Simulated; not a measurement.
# S6P2Tl2, a composed functional: a self-consistent calculation at fixed positions

Program: an electronic-structure code (development build), plane waves with its own PAW datasets. The cell is strained, with displaced atoms. It was generated, and needn't be a real material.

## Input

Lengths are in Å, energies in eV and positions fractional. Keys for the starting density, mixing and convergence are left out.

```yaml
crystal:
  lattice:
    - [0.038936, 6.883419, -0.023025]
    - [3.872417, -3.43437, 4.453988]
    - [3.90166, 3.479181, -4.445463]
  atoms:
    - { symbol: S, position: [0.507843, 0.310997, 0.298527] }
    - { symbol: S, position: [0.490231, 0.695128, 0.691245] }
    - { symbol: P, position: [0.345066, 0.341167, 0.657567] }
    - { symbol: P, position: [0.656015, 0.662188, 0.333997] }
    - { symbol: Tl, position: [0.00868, 0.733374, 0.723841] }
    - { symbol: Tl, position: [0.004811, 0.257339, 0.253722] }
    - { symbol: S, position: [0.467002, 0.220624, 0.769608] }
    - { symbol: S, position: [0.985384, 0.235665, 0.780864] }
    - { symbol: S, position: [0.532724, 0.775744, 0.225283] }
    - { symbol: S, position: [0.014921, 0.779896, 0.219898] }
kpoints:
  mp_grid: { grid: [4, 3, 3], shift: [0.0, 0.0, 0.5] }
magnetization:
  spin_polarized: false
scf:
  occupations: { method: fermi_dirac }
  lower_state_search: "off"
hamiltonian:
  pseudopotentials: { kind: paw }
  xc: { exchange: { slater: 0.48, rpbe: 0.52 }, correlation: pbesol }
basis:
  ecutwfc: 420
```

## Result

- Free energy: -29334.9927 eV per cell, -2933.4993 eV per atom (its zero depends on the PAW datasets)
- Energy extrapolated to zero smearing: -29334.9927 eV per cell
- Valence electrons: 72
- k-points at the start of the run: 19
- Spin: not polarised

Electrons near each atom are the smooth valence density's integral over a sphere (radii in Å: S 1.32, P 1.39, Tl 1.40). The spheres may overlap, only waves up to 11 Å⁻¹ are summed, and the values aren't ionic charges.

| Atom | Electrons |
|---|---|
| S 1 | 5.57 |
| S 2 | 5.57 |
| P 3 | 5.83 |
| P 4 | 5.98 |
| Tl 5 | 11.12 |
| Tl 6 | 11.13 |
| S 7 | 5.46 |
| S 8 | 5.44 |
| S 9 | 5.53 |
| S 10 | 5.45 |

Long-wave Fourier components of the smooth valence density, as the integral over the cell of the density times exp(-iG·r), in electrons:

| h k l | d, Å | Re | Im |
|---|---|---|---|
| 0 1 0 | 5.854 | -5.97 | 0.02 |
| 0 0 1 | 5.841 | -5.88 | -0.34 |
| 1 -1 1 | 5.457 | 8.34 | -1.03 |
| 1 0 0 | 5.421 | 7.89 | -0.93 |
| 1 0 1 | 5.183 | 10.2 | 0.25 |
| 1 -1 0 | 5.124 | 8.50 | 0.29 |
| 0 1 -1 | 4.438 | 8.60 | -0.70 |
| 0 1 1 | 3.887 | -2.69 | -1.85 |
| 2 -1 1 | 3.442 | 13.1 | -0.48 |
| 1 -1 2 | 3.377 | -2.45 | -0.10 |
| 1 -2 1 | 3.366 | -1.59 | -0.10 |
| 1 1 0 | 3.365 | -1.05 | -0.09 |
| 1 0 -1 | 3.344 | -1.99 | 0.20 |
| 1 0 2 | 3.178 | -11.7 | -1.01 |

This state isn't known to be the ground state.
